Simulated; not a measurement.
# Pt4Sc2, a composed functional: a self-consistent calculation at fixed positions

Program: an electronic-structure code (development build), plane waves with its own PAW datasets. The cell is a known structure type with other elements put in, then strained and with its atoms displaced. It was generated, and needn't be a real material.

## Input

Lengths are in Å, energies in eV and positions fractional. Keys for the starting density, mixing and convergence are left out.

```yaml
crystal:
  lattice:
    - [-0.05072, 3.382844, 3.26634]
    - [3.661815, -0.207249, 3.422869]
    - [3.651385, 3.528943, -0.196819]
  atoms:
    - { symbol: Pt, position: [0.643105, 0.58856, 0.63491] }
    - { symbol: Pt, position: [0.096997, 0.634222, 0.618798] }
    - { symbol: Pt, position: [0.63956, 0.623523, 0.116143] }
    - { symbol: Pt, position: [0.638484, 0.12181, 0.631566] }
    - { symbol: Sc, position: [0.98963, 0.998945, 0.004446] }
    - { symbol: Sc, position: [0.235386, 0.256533, 0.255676] }
kpoints:
  mp_grid: { grid: [5, 4, 4], shift: [0.0, 0.5, 0.0] }
magnetization:
  spin_polarized: false
scf:
  occupations: { method: fermi_dirac }
  lower_state_search: "off"
hamiltonian:
  pseudopotentials: { kind: paw }
  xc: { exchange: r2scan, correlation: pbe }
basis:
  ecutwfc: 500
```

## Result

- Free energy: -54423.0784 eV per cell, -9070.5131 eV per atom (its zero depends on the PAW datasets)
- Energy extrapolated to zero smearing: -54423.0180 eV per cell
- Valence electrons: 94
- k-points at the start of the run: 40
- Spin: not polarised

Electrons near each atom are the smooth valence density's integral over a sphere (radii in Å: Pt 1.40, Sc 1.40). The spheres may overlap, only waves up to 11 Å⁻¹ are summed, and the values aren't ionic charges.

| Atom | Electrons |
|---|---|
| Pt 1 | 17.97 |
| Pt 2 | 17.91 |
| Pt 3 | 17.62 |
| Pt 4 | 17.66 |
| Sc 5 | 9.70 |
| Sc 6 | 9.69 |

Long-wave Fourier components of the smooth valence density, as its integral over the cell times exp(-iG·r), in electrons:

| h k l | d, Å | Re | Im |
|---|---|---|---|
| 0 1 0 | 4.254 | -13.2 | 9.80 |
| 0 0 1 | 4.240 | -10.6 | 12.5 |
| 1 0 0 | 3.998 | -6.12 | 16.2 |
| 1 1 1 | 3.925 | -11.4 | -10.3 |
| 0 1 1 | 3.681 | 1.35 | 0.58 |
| 1 0 1 | 3.545 | -5.96 | -0.13 |
| 1 1 0 | 3.430 | -0.24 | 0.17 |
| 0 1 -1 | 2.600 | 10.5 | 1.79 |
| 1 -1 0 | 2.577 | 10.5 | -4.16 |
| 1 1 2 | 2.531 | 10.3 | 0.26 |
| 1 0 -1 | 2.525 | 10.7 | 0.45 |
| 1 2 1 | 2.494 | 10.7 | -0.87 |
| 2 1 1 | 2.349 | 9.85 | -3.67 |
| 0 2 1 | 2.222 | 14.3 | 16.2 |

This state isn't known to be the ground state.
